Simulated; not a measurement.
# BiKO6Li6, r2SCAN: a self-consistent calculation at fixed positions

Program: an electronic-structure code (development build), plane waves with its own PAW datasets. The cell is strained, with displaced atoms. It was generated, and needn't be a real material.

## Input

Lengths are in Å, energies in eV and positions fractional. Keys for the starting density, mixing and convergence are left out.

```yaml
crystal:
  lattice:
    - [4.351357, 2.276867, 2.433425]
    - [-4.383214, 2.430117, 2.335427]
    - [0.11679, -4.798527, 2.4759]
  atoms:
    - { symbol: Bi, position: [0.00573, 0.000343, 0.992666] }
    - { symbol: K, position: [0.470722, 0.48237, 0.500621] }
    - { symbol: O, position: [0.260863, 0.936627, 0.260097] }
    - { symbol: O, position: [0.325629, 0.292509, 0.895876] }
    - { symbol: O, position: [0.935397, 0.250281, 0.341205] }
    - { symbol: O, position: [0.754869, 0.073757, 0.719116] }
    - { symbol: O, position: [0.076446, 0.714583, 0.686319] }
    - { symbol: O, position: [0.7519, 0.713674, 0.058058] }
    - { symbol: Li, position: [0.610034, 0.315485, 0.945707] }
    - { symbol: Li, position: [0.989205, 0.68042, 0.389509] }
    - { symbol: Li, position: [0.311848, 0.995042, 0.62693] }
    - { symbol: Li, position: [0.343926, 0.615539, 0.975883] }
    - { symbol: Li, position: [0.984602, 0.329412, 0.638258] }
    - { symbol: Li, position: [0.656802, 0.032281, 0.331344] }
kpoints:
  mp_grid: { grid: [4, 4, 4], shift: [0.5, 0.5, 0.0] }
magnetization:
  spin_polarized: false
scf:
  occupations: { method: fermi_dirac }
  lower_state_search: "off"
hamiltonian:
  pseudopotentials: { kind: paw }
  xc: r2scan
basis:
  ecutwfc: 500
```

## Result

- Free energy: -18602.1773 eV per cell, -1328.7269 eV per atom (its zero depends on the PAW datasets)
- Energy extrapolated to zero smearing: -18602.1773 eV per cell
- Valence electrons: 78
- k-points at the start of the run: 32
- Spin: not polarised

Electrons near each atom are the smooth valence density's integral over a sphere (radii in Å: Bi 1.40, K 1.40, O 0.95, Li 1.40). The spheres may overlap, only waves up to 11 Å⁻¹ are summed, and the values aren't ionic charges.

| Atom | Electrons |
|---|---|
| Bi 1 | 13.24 |
| K 2 | 7.89 |
| O 3 | 5.74 |
| O 4 | 5.80 |
| O 5 | 5.76 |
| O 6 | 5.73 |
| O 7 | 5.77 |
| O 8 | 5.76 |
| Li 9 | 4.86 |
| Li 10 | 4.53 |
| Li 11 | 3.94 |
| Li 12 | 3.72 |
| Li 13 | 5.27 |
| Li 14 | 4.15 |

Long-wave Fourier components of the smooth valence density, as the integral over the cell of the density times exp(-iG·r), in electrons:

| h k l | d, Å | Re | Im |
|---|---|---|---|
| 1 0 0 | 5.168 | 11.4 | -1.75 |
| 0 0 1 | 5.151 | 5.78 | 3.45 |
| 0 1 0 | 5.150 | 10.5 | -2.20 |
| 1 -1 0 | 4.364 | 11.7 | -2.01 |
| 0 1 -1 | 4.246 | 7.07 | 4.50 |
| 1 0 -1 | 4.121 | 3.92 | 1.30 |
| 1 -1 1 | 3.400 | 15.3 | -2.53 |
| 1 0 1 | 3.308 | 4.66 | 0.48 |
| 1 -1 -1 | 3.264 | 16.5 | -3.64 |
| 0 1 1 | 3.239 | 10.2 | -0.35 |
| 1 1 0 | 3.198 | 12.5 | 4.59 |
| 1 1 -1 | 3.173 | 13.4 | 0.18 |
| 2 -1 0 | 2.652 | -13.9 | 0.42 |
| 1 -2 0 | 2.645 | -13.9 | 0.23 |

This state isn't known to be the ground state.
